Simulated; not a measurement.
# PdF5Cu, PBE: a self-consistent calculation at fixed positions

Program: an electronic-structure code (development build), plane waves with its own PAW datasets. The cell is a known structure type with other elements put in, at an estimated volume. It was generated, and needn't be a real material.

## Input

Lengths are in Å, energies in eV and positions fractional. Keys for the starting density, mixing and convergence are left out.

```yaml
crystal:
  lattice:
    - [5.466333, 0.0, 0.0]
    - [0.031745, 4.916244, 0.0]
    - [-0.558087, -1.1032, 3.445232]
  atoms:
    - { symbol: Pd, position: [0.0, 0.0, 0.0] }
    - { symbol: F, position: [0.1389, 0.2717, 0.8031] }
    - { symbol: F, position: [0.8611, 0.7283, 0.1969] }
    - { symbol: F, position: [0.5, 0.5, 0.5] }
    - { symbol: F, position: [0.686, 0.1416, 0.8871] }
    - { symbol: F, position: [0.314, 0.8584, 0.1129] }
    - { symbol: Cu, position: [0.5, 0.5, 0.0] }
kpoints:
  mp_grid: { grid: [4, 4, 5], shift: [0.5, 0.0, 0.5] }
magnetization:
  spin_polarized: false
scf:
  occupations: { method: gaussian, width: 0.1616 }
  lower_state_search: "off"
hamiltonian:
  pseudopotentials: { kind: paw }
  xc: pbe
basis:
  ecutwfc: 420
```

## Result

- Free energy: -17634.8820 eV per cell, -2519.2689 eV per atom (its zero depends on the PAW datasets)
- Energy extrapolated to zero smearing: -17634.8340 eV per cell
- Valence electrons: 72
- k-points at the start of the run: 40
- Spin: not polarised

Electrons near each atom are the smooth valence density's integral over a sphere (radii in Å: Pd 1.40, F 0.96, Cu 1.40). The spheres may overlap, only waves up to 11 Å⁻¹ are summed, and the values aren't ionic charges.

| Atom | Electrons |
|---|---|
| Pd 1 | 17.80 |
| F 2 | 6.68 |
| F 3 | 6.68 |
| F 4 | 6.74 |
| F 5 | 6.71 |
| F 6 | 6.71 |
| Cu 7 | 19.02 |

Long-wave Fourier components of the smooth valence density, as its integral over the cell times exp(-iG·r), in electrons:

| h k l | d, Å | Re | Im |
|---|---|---|---|
| 1 0 0 | 5.398 | -5.02 | 0.00 |
| 0 1 0 | 4.682 | -2.06 | 0.00 |
| 1 -1 0 | 3.613 | 30.7 | 0.00 |
| 1 1 0 | 3.465 | 29.1 | 0.00 |
| 0 0 1 | 3.445 | 34.3 | 0.00 |
| 0 1 -1 | 3.296 | -8.44 | 0.00 |
| 1 0 -1 | 3.137 | 0.42 | 0.00 |
| 1 1 -1 | 2.978 | 21.8 | 0.00 |
| 1 0 1 | 2.716 | 2.35 | 0.00 |
| 2 0 0 | 2.699 | 20.5 | 0.00 |
| 1 -1 1 | 2.672 | 4.85 | 0.00 |
| 0 1 1 | 2.442 | 19.0 | 0.00 |
| 2 -1 0 | 2.382 | 2.37 | 0.00 |
| 1 -1 -1 | 2.346 | 20.4 | 0.00 |

This state isn't known to be the ground state.
